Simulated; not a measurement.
# CsHgBr3, r2SCAN with spin-orbit coupling: a self-consistent calculation at fixed positions

Program: an electronic-structure code (development build), plane waves with its own PAW datasets. The cell is strained, with displaced atoms. It was generated, and needn't be a real material.

## Input

Lengths are in Å, energies in eV and positions fractional. Keys for the starting density, mixing and convergence are left out.

```yaml
crystal:
  lattice:
    - [5.858027, -0.031498, -0.045819]
    - [-0.031498, 5.814997, -0.113649]
    - [-0.045819, -0.113649, 5.903126]
  atoms:
    - { symbol: Cs, position: [0.013829, 0.006793, 0.005809] }
    - { symbol: Hg, position: [0.458171, 0.500457, 0.500255] }
    - { symbol: Br, position: [0.003086, 0.489061, 0.50375] }
    - { symbol: Br, position: [0.474705, 0.013795, 0.514632] }
    - { symbol: Br, position: [0.519344, 0.501053, 0.979342] }
kpoints:
  mp_grid: { grid: [3, 3, 3], shift: [0.0, 0.0, 0.0] }
magnetization:
  noncollinear: true
  spin_orbit: true
scf:
  occupations: { method: fermi_dirac }
hamiltonian:
  pseudopotentials: { kind: paw_fr }
  xc: r2scan
basis:
  ecutwfc: 500
```

## Result

- Free energy: -27849.8266 eV per cell, -5569.9653 eV per atom (its zero depends on the PAW datasets)
- Energy extrapolated to zero smearing: -27849.8103 eV per cell
- Valence electrons: 50
- k-points at the start of the run: 14
- Spin: spinor wavefunctions, with every site's spin moment under 0.01 μB

Electrons near each atom are the smooth valence density's integral over a sphere (radii in Å: Cs 1.40, Hg 1.40, Br 1.40). The spheres may overlap, only waves up to 11 Å⁻¹ are summed, and the values aren't ionic charges.

| Atom | Electrons |
|---|---|
| Cs 1 | 6.66 |
| Hg 2 | 18.35 |
| Br 3 | 6.04 |
| Br 4 | 6.03 |
| Br 5 | 6.02 |

Long-wave Fourier components of the smooth valence density, as its integral over the cell times exp(-iG·r), in electrons:

| h k l | d, Å | Re | Im |
|---|---|---|---|
| 0 0 1 | 5.899 | -16.6 | 1.18 |
| 1 0 0 | 5.857 | -15.8 | -5.37 |
| 0 1 0 | 5.811 | -16.5 | -1.06 |
| 0 1 -1 | 4.223 | 15.7 | 0.97 |
| 1 0 -1 | 4.190 | 15.1 | 6.01 |
| 1 -1 0 | 4.149 | 15.2 | 2.61 |
| 1 0 1 | 4.124 | 14.9 | 3.81 |
| 1 1 0 | 4.102 | 14.9 | 2.20 |
| 0 1 1 | 4.062 | 15.5 | 0.00 |
| 1 1 -1 | 3.431 | 1.05 | -4.01 |
| 1 -1 1 | 3.420 | 1.13 | -3.69 |
| 1 -1 -1 | 3.368 | 0.70 | -3.55 |
| 1 1 1 | 3.309 | 0.70 | -4.01 |
| 0 0 2 | 2.950 | 23.3 | -0.14 |

This state isn't known to be the ground state.
